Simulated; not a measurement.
# Lu2Zn2, PBEsol: a self-consistent calculation at fixed positions

Program: an electronic-structure code (development build), plane waves with its own PAW datasets. The cell is strained, with displaced atoms. It was generated, and needn't be a real material.

## Input

Lengths are in Å, energies in eV and positions fractional. Keys for the starting density, mixing and convergence are left out.

```yaml
crystal:
  lattice:
    - [7.153856, 0.082419, -0.108602]
    - [0.041209, 3.570694, 0.0034]
    - [-0.054301, 0.0034, 3.47275]
  atoms:
    - { symbol: Lu, position: [0.991797, 0.089354, 0.057214] }
    - { symbol: Lu, position: [0.506301, 0.051339, 0.994423] }
    - { symbol: Zn, position: [0.212407, 0.513578, 0.484091] }
    - { symbol: Zn, position: [0.737761, 0.438952, 0.465975] }
kpoints:
  mp_grid: { grid: [3, 5, 5], shift: [0.0, 0.0, 0.5] }
magnetization:
  spin_polarized: false
scf:
  occupations: { method: fermi_dirac }
  lower_state_search: "off"
hamiltonian:
  pseudopotentials: { kind: paw }
  xc: pbesol
basis:
  ecutwfc: 420
```

## Result

- Free energy: -35785.3091 eV per cell, -8946.3273 eV per atom (its zero depends on the PAW datasets)
- Energy extrapolated to zero smearing: -35785.2590 eV per cell
- Valence electrons: 74
- k-points at the start of the run: 38
- Spin: not polarised

Electrons near each atom are the smooth valence density's integral over a sphere (radii in Å: Lu 1.40, Zn 1.40). The spheres may overlap, only waves up to 11 Å⁻¹ are summed, and the values aren't ionic charges.

| Atom | Electrons |
|---|---|
| Lu 1 | 22.93 |
| Lu 2 | 22.82 |
| Zn 3 | 11.26 |
| Zn 4 | 11.38 |

Long-wave Fourier components of the smooth valence density, as its integral over the cell times exp(-iG·r), in electrons:

| h k l | d, Å | Re | Im |
|---|---|---|---|
| 1 0 0 | 7.150 | 1.76 | 2.38 |
| 2 0 0 | 3.575 | 20.0 | -5.22 |
| 0 1 0 | 3.570 | 15.9 | -18.7 |
| 0 0 1 | 3.471 | 17.9 | -8.78 |
| 1 1 0 | 3.224 | 1.51 | -1.57 |
| 1 -1 0 | 3.165 | -7.91 | 5.21 |
| 1 0 -1 | 3.161 | -3.78 | 8.38 |
| 1 0 1 | 3.086 | -1.18 | -5.33 |
| 2 1 0 | 2.556 | 41.6 | -6.04 |
| 2 0 -1 | 2.530 | 43.5 | 7.38 |
| 2 -1 0 | 2.497 | 40.3 | 15.3 |
| 0 1 1 | 2.492 | 37.4 | -12.0 |
| 0 1 -1 | 2.486 | 43.7 | -8.45 |
| 2 0 1 | 2.453 | 42.6 | 2.21 |

This state isn't known to be the ground state.
